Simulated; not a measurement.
# CoCr, PBE with spin-orbit coupling: a self-consistent calculation at fixed positions

Program: an electronic-structure code (development build), plane waves with its own PAW datasets. The cell is a known structure type with other elements put in, at an estimated volume. It was generated, and needn't be a real material.

## Input

Lengths are in Å, energies in eV and positions fractional. Keys for the starting density, mixing and convergence are left out.

```yaml
crystal:
  lattice:
    - [0.0, 2.430185, 2.430185]
    - [2.430185, 0.0, 2.430185]
    - [2.430185, 2.430185, 0.0]
  atoms:
    - { symbol: Co, position: [0.0, 0.0, 0.0], spin: 2.9, spin_axis: [0.0, 0.0, 1.0] }
    - { symbol: Cr, position: [0.25, 0.25, 0.25], spin: 2.9, spin_axis: [0.86603, 0.0, -0.5] }
kpoints:
  mp_grid: { grid: [6, 6, 6], shift: [0.0, 0.0, 0.0] }
magnetization:
  noncollinear: true
  spin_orbit: true
scf:
  occupations: { method: cold, width: 0.0471 }
hamiltonian:
  pseudopotentials: { kind: paw_fr }
  xc: pbe
basis:
  ecutwfc: 420
```

## Result

The moments were held by a constraint that the input above leaves out: spin_locking {"lock_directions": true}.

- Free energy: -8501.4853 eV per cell, -4250.7427 eV per atom (its zero depends on the PAW datasets)
- Energy extrapolated to zero smearing: -8501.4852 eV per cell
- Valence electrons: 31
- k-points at the start of the run: 126
- Spin: spinor wavefunctions
- Total spin moment of the cell: about (0.9, 0.0, -0.4) μB

Electrons near each atom are the smooth valence density's integral over a sphere (radii in Å: Co 1.39, Cr 1.40). The spheres may overlap, only waves up to 11 Å⁻¹ are summed, and the values aren't ionic charges. The spin moments are the program's own, under a smooth weight round each atom that overlaps its neighbours', so an atom can show some of a neighbour's spin and they needn't add up to the total.

| Atom | Electrons | Spin moment (x, y, z), μB |
|---|---|---|
| Co 1 | 17.50 | 0.10, 0.00, 0.03 |
| Cr 2 | 14.21 | 0.80, 0.00, -0.46 |

Long-wave Fourier components of the smooth valence density, as its integral over the cell times exp(-iG·r), in electrons:

| h k l | d, Å | Re | Im |
|---|---|---|---|
| 0 0 1 | 2.806 | 12.2 | -8.93 |
| 0 1 0 | 2.806 | 12.2 | -8.93 |
| 1 0 0 | 2.806 | 12.2 | -8.93 |
| 1 1 1 | 2.806 | 12.2 | 8.93 |
| 0 1 1 | 2.430 | 3.11 | 0.00 |
| 1 0 1 | 2.430 | 3.11 | 0.00 |
| 1 1 0 | 2.430 | 3.11 | 0.00 |
| 1 2 1 | 1.718 | 13.8 | 0.00 |
| 2 1 1 | 1.718 | 13.8 | 0.00 |
| 0 1 -1 | 1.718 | 13.8 | 0.00 |
| 1 0 -1 | 1.718 | 13.8 | 0.00 |
| 1 1 2 | 1.718 | 13.8 | 0.00 |
| 1 -1 0 | 1.718 | 13.8 | 0.00 |
| 0 1 2 | 1.466 | 6.82 | 4.26 |
